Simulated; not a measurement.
# O4Bi2K2, BLYP: a self-consistent calculation at fixed positions

Program: an electronic-structure code (development build), plane waves with its own PAW datasets. The cell is strained, with displaced atoms. It was generated, and needn't be a real material. It carries a charge of +1 e.

## Input

Lengths are in Å, energies in eV and positions fractional. Keys for the starting density, mixing and convergence are left out.

```yaml
crystal:
  lattice:
    - [3.86791, 3.913033, -0.061956]
    - [3.847158, -3.892471, 0.056105]
    - [3.372089, 0.082194, -4.983875]
  atoms:
    - { symbol: O, position: [0.521779, 0.913569, 0.728488] }
    - { symbol: O, position: [0.109123, 0.477586, 0.741749] }
    - { symbol: O, position: [0.425668, 0.089219, 0.282346] }
    - { symbol: O, position: [0.884655, 0.545797, 0.22805] }
    - { symbol: Bi, position: [0.145616, 0.860953, 0.738574] }
    - { symbol: Bi, position: [0.856372, 0.120942, 0.251795] }
    - { symbol: K, position: [0.62315, 0.374616, 0.746971] }
    - { symbol: K, position: [0.402235, 0.617619, 0.237455] }
kpoints:
  mp_grid: { grid: [4, 4, 4], shift: [0.0, 0.5, 0.0] }
magnetization:
  spin_polarized: false
scf:
  occupations: { method: methfessel_paxton, width: 0.0175 }
  lower_state_search: "off"
hamiltonian:
  pseudopotentials: { kind: paw }
  xc: blyp
total_charge: 1
basis:
  ecutwfc: 420
```

## Result

- Free energy: -30222.1270 eV per cell, -3777.7659 eV per atom (its zero depends on the PAW datasets)
- Energy extrapolated to zero smearing: -30222.1270 eV per cell
- Valence electrons: 71
- k-points at the start of the run: 32
- Spin: not polarised

Electrons near each atom are the smooth valence density's integral over a sphere (radii in Å: O 0.95, Bi 1.40, K 1.40). The spheres may overlap, only waves up to 11 Å⁻¹ are summed, and the values aren't ionic charges.

| Atom | Electrons |
|---|---|
| O 1 | 5.58 |
| O 2 | 5.54 |
| O 3 | 5.51 |
| O 4 | 5.48 |
| Bi 5 | 12.78 |
| Bi 6 | 12.50 |
| K 7 | 7.88 |
| K 8 | 7.90 |

Long-wave Fourier components of the smooth valence density, as the integral over the cell of the density times exp(-iG·r), in electrons:

| h k l | d, Å | Re | Im |
|---|---|---|---|
| 0 0 1 | 4.980 | -1.89 | 0.11 |
| 0 1 0 | 4.972 | 3.82 | 1.37 |
| 1 0 0 | 4.912 | 1.03 | -0.85 |
| 1 0 1 | 4.717 | 13.6 | 1.38 |
| 0 1 1 | 4.611 | -12.5 | -0.37 |
| 1 -1 0 | 3.901 | -14.4 | -1.72 |
| 1 1 1 | 3.840 | -0.59 | 0.34 |
| 1 1 0 | 3.193 | 9.86 | -0.72 |
| 1 -1 1 | 3.116 | 13.4 | -3.34 |
| 1 -1 -1 | 3.028 | -10.9 | 4.57 |
| 0 1 -1 | 2.955 | 4.72 | 0.92 |
| 1 1 2 | 2.908 | -10.4 | -0.47 |
| 1 0 -1 | 2.904 | -7.64 | 0.85 |
| 1 0 2 | 2.783 | -0.38 | -0.83 |

This state isn't known to be the ground state.
